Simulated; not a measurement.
# NiMn, LDA with spin-orbit coupling: a self-consistent calculation at fixed positions

Program: an electronic-structure code (development build), plane waves with its own PAW datasets. The cell is a known structure type with other elements put in, at an estimated volume. It was generated, and needn't be a real material.

## Input

Lengths are in Å, energies in eV and positions fractional. Keys for the starting density, mixing and convergence are left out.

```yaml
crystal:
  lattice:
    - [2.9413752, 0.0, 0.0]
    - [0.0, 2.9413752, 0.0]
    - [0.0, 0.0, 2.9413752]
  atoms:
    - { symbol: Ni, position: [0.0, 0.0, 0.0], spin: 1.99, spin_axis: [0.12188, -0.39168, -0.91199] }
    - { symbol: Mn, position: [0.5, 0.5, 0.5], spin: 4.48, spin_axis: [-0.83113, -0.45957, -0.31307] }
kpoints:
  mp_grid: { grid: [6, 6, 6], shift: [0.0, 0.0, 0.0] }
magnetization:
  noncollinear: true
  spin_orbit: true
scf:
  occupations: { method: methfessel_paxton, width: 0.0489 }
hamiltonian:
  pseudopotentials: { kind: paw_fr }
  xc: lda
basis:
  ecutwfc: 420
```

## Result

The moments were held by a constraint that the input above leaves out: spin_locking {"lock_directions": true}.

- Free energy: -9614.3744 eV per cell, -4807.1872 eV per atom (its zero depends on the PAW datasets)
- Energy extrapolated to zero smearing: -9614.3744 eV per cell
- Valence electrons: 33
- k-points at the start of the run: 112
- Spin: spinor wavefunctions
- Total spin moment of the cell: about (-3.0, -1.8, -1.5) μB

Electrons near each atom are the smooth valence density's integral over a sphere (radii in Å: Ni 1.38, Mn 1.40). The spheres may overlap, only waves up to 11 Å⁻¹ are summed, and the values aren't ionic charges. The spin moments are the program's own, under a smooth weight round each atom that overlaps its neighbours', so an atom can show some of a neighbour's spin and they needn't add up to the total.

| Atom | Electrons | Spin moment (x, y, z), μB |
|---|---|---|
| Ni 1 | 17.82 | -0.05, -0.20, -0.37 |
| Mn 2 | 14.59 | -2.72, -1.51, -1.03 |

Long-wave Fourier components of the smooth valence density, as its integral over the cell times exp(-iG·r), in electrons:

| h k l | d, Å | Re | Im |
|---|---|---|---|
| 0 0 1 | 2.941 | 3.25 | 0.00 |
| 0 1 0 | 2.941 | 3.25 | 0.00 |
| 1 0 0 | 2.941 | 3.25 | 0.00 |
| 0 1 1 | 2.080 | 18.5 | 0.00 |
| 0 1 -1 | 2.080 | 18.5 | 0.00 |
| 1 0 1 | 2.080 | 18.5 | 0.00 |
| 1 0 -1 | 2.080 | 18.5 | 0.00 |
| 1 1 0 | 2.080 | 18.5 | 0.00 |
| 1 -1 0 | 2.080 | 18.5 | 0.00 |
| 1 1 1 | 1.698 | 2.73 | 0.00 |
| 1 1 -1 | 1.698 | 2.73 | 0.00 |
| 1 -1 1 | 1.698 | 2.73 | 0.00 |
| 1 -1 -1 | 1.698 | 2.73 | 0.00 |
| 0 0 2 | 1.471 | 12.7 | 0.00 |
